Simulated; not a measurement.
# AuC4F6, r2SCAN: a self-consistent calculation at fixed positions

Program: an electronic-structure code (development build), plane waves with its own PAW datasets. The cell is a known structure type with other elements put in, at an estimated volume. It was generated, and needn't be a real material.

## Input

Lengths are in Å, energies in eV and positions fractional. Keys for the starting density, mixing and convergence are left out.

```yaml
crystal:
  lattice:
    - [4.904757, 0.0, 0.0]
    - [-1.673981, 5.421152, 0.0]
    - [-2.093547, -2.31248, 5.5056]
  atoms:
    - { symbol: Au, position: [0.0, 0.0, 0.0] }
    - { symbol: C, position: [0.211, 0.131, 0.8091] }
    - { symbol: C, position: [0.789, 0.869, 0.1909] }
    - { symbol: F, position: [0.3881, 0.0127, 0.7443] }
    - { symbol: F, position: [0.6119, 0.9873, 0.2557] }
    - { symbol: C, position: [0.192, 0.324, 0.7372] }
    - { symbol: C, position: [0.808, 0.676, 0.2628] }
    - { symbol: F, position: [0.3306, 0.4104, 0.617] }
    - { symbol: F, position: [0.6694, 0.5896, 0.383] }
    - { symbol: F, position: [0.028, 0.4587, 0.7829] }
    - { symbol: F, position: [0.972, 0.5413, 0.2171] }
kpoints:
  mp_grid: { grid: [4, 4, 3], shift: [0.0, 0.5, 0.0] }
magnetization:
  spin_polarized: false
scf:
  occupations: { method: gaussian, width: 0.0249 }
  lower_state_search: "off"
hamiltonian:
  pseudopotentials: { kind: paw }
  xc: r2scan
total_charge: 2
basis:
  ecutwfc: 500
```

## Result

- Free energy: -19024.3006 eV per cell, -1729.4819 eV per atom (its zero depends on the PAW datasets)
- Energy extrapolated to zero smearing: -19024.2987 eV per cell
- Valence electrons: 75
- k-points at the start of the run: 24
- Spin: not polarised

Electrons near each atom are the smooth valence density's integral over a sphere (radii in Å: Au 1.40, C 1.06, F 0.96). The spheres may overlap, only waves up to 11 Å⁻¹ are summed, and the values aren't ionic charges.

| Atom | Electrons |
|---|---|
| Au 1 | 17.82 |
| C 2 | 4.82 |
| C 3 | 4.82 |
| F 4 | 6.76 |
| F 5 | 6.76 |
| C 6 | 5.67 |
| C 7 | 5.67 |
| F 8 | 6.86 |
| F 9 | 6.86 |
| F 10 | 6.81 |
| F 11 | 6.81 |

Long-wave Fourier components of the smooth valence density, as its integral over the cell times exp(-iG·r), in electrons:

| h k l | d, Å | Re | Im |
|---|---|---|---|
| 0 0 1 | 5.506 | 10.6 | 0.00 |
| 0 1 0 | 4.998 | 6.91 | 0.00 |
| 0 1 -1 | 4.721 | 4.04 | 0.00 |
| 1 0 -1 | 4.404 | -5.07 | 0.00 |
| 1 0 0 | 4.213 | 14.6 | 0.00 |
| 1 -1 0 | 4.187 | 14.1 | 0.00 |
| 1 -1 -1 | 3.527 | 6.86 | 0.00 |
| 1 -1 1 | 3.168 | 3.23 | 0.00 |
| 0 1 1 | 3.144 | 32.3 | 0.00 |
| 1 1 -1 | 3.119 | 6.76 | 0.00 |
| 1 0 -2 | 2.978 | 13.9 | 0.00 |
| 0 1 -2 | 2.940 | 11.9 | 0.00 |
| 1 0 1 | 2.805 | 39.1 | 0.00 |
| 0 0 2 | 2.753 | -14.3 | 0.00 |

This state isn't known to be the ground state.
